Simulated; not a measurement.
# Ag2Sc2O4, a composed functional: a self-consistent calculation at fixed positions

Program: an electronic-structure code (development build), plane waves with its own PAW datasets. The cell is a known structure type with other elements put in, then strained and with its atoms displaced. It was generated, and needn't be a real material.

## Input

Lengths are in Å, energies in eV and positions fractional. Keys for the starting density, mixing and convergence are left out.

```yaml
crystal:
  lattice:
    - [1.677293, 2.918699, 0.000611]
    - [-1.65645, 2.906666, 0.006869]
    - [-0.022184, 0.01531, 11.927673]
  atoms:
    - { symbol: Ag, position: [0.368931, 0.334902, 0.253141] }
    - { symbol: Ag, position: [0.676319, 0.665436, 0.748358] }
    - { symbol: Sc, position: [0.967798, 0.007956, 0.994933] }
    - { symbol: Sc, position: [0.067868, 0.956292, 0.492217] }
    - { symbol: O, position: [0.274008, 0.388924, 0.077169] }
    - { symbol: O, position: [0.60112, 0.676543, 0.577689] }
    - { symbol: O, position: [0.35627, 0.311208, 0.40928] }
    - { symbol: O, position: [0.599346, 0.718218, 0.91313] }
kpoints:
  mp_grid: { grid: [6, 6, 2], shift: [0.0, 0.0, 0.0] }
magnetization:
  spin_polarized: false
scf:
  occupations: { method: gaussian, width: 0.0419 }
  lower_state_search: "off"
hamiltonian:
  pseudopotentials: { kind: paw }
  xc: { exchange: b88, correlation: pbe }
basis:
  ecutwfc: 420
```

## Result

- Free energy: -21781.2187 eV per cell, -2722.6523 eV per atom (its zero depends on the PAW datasets)
- Energy extrapolated to zero smearing: -21781.2187 eV per cell
- Valence electrons: 84
- k-points at the start of the run: 40
- Spin: not polarised

Electrons near each atom are the smooth valence density's integral over a sphere (radii in Å: Ag 1.40, Sc 1.40, O 0.95). The spheres may overlap, only waves up to 11 Å⁻¹ are summed, and the values aren't ionic charges.

| Atom | Electrons |
|---|---|
| Ag 1 | 18.34 |
| Ag 2 | 18.21 |
| Sc 3 | 9.86 |
| Sc 4 | 10.08 |
| O 5 | 5.70 |
| O 6 | 5.74 |
| O 7 | 5.79 |
| O 8 | 5.73 |

Long-wave Fourier components of the smooth valence density, as the integral over the cell of the density times exp(-iG·r), in electrons:

| h k l | d, Å | Re | Im |
|---|---|---|---|
| 0 0 1 | 11.928 | -0.45 | -0.28 |
| 0 0 2 | 5.964 | -4.20 | 2.59 |
| 0 0 3 | 3.976 | 1.80 | -0.37 |
| 0 0 4 | 2.982 | 28.9 | 0.28 |
| 1 1 0 | 2.913 | -5.24 | 0.69 |
| 1 0 0 | 2.902 | -12.9 | -2.00 |
| 0 1 0 | 2.884 | -8.38 | 2.73 |
| 1 1 1 | 2.831 | 28.4 | -0.09 |
| 1 1 -1 | 2.828 | -30.3 | 4.47 |
| 1 0 -1 | 2.821 | 28.4 | 1.73 |
| 1 0 1 | 2.819 | -23.6 | 3.67 |
| 0 1 1 | 2.807 | -28.2 | 0.33 |
| 0 1 -1 | 2.801 | 27.7 | -1.69 |
| 1 1 2 | 2.620 | 16.2 | -1.97 |

This state isn't known to be the ground state.
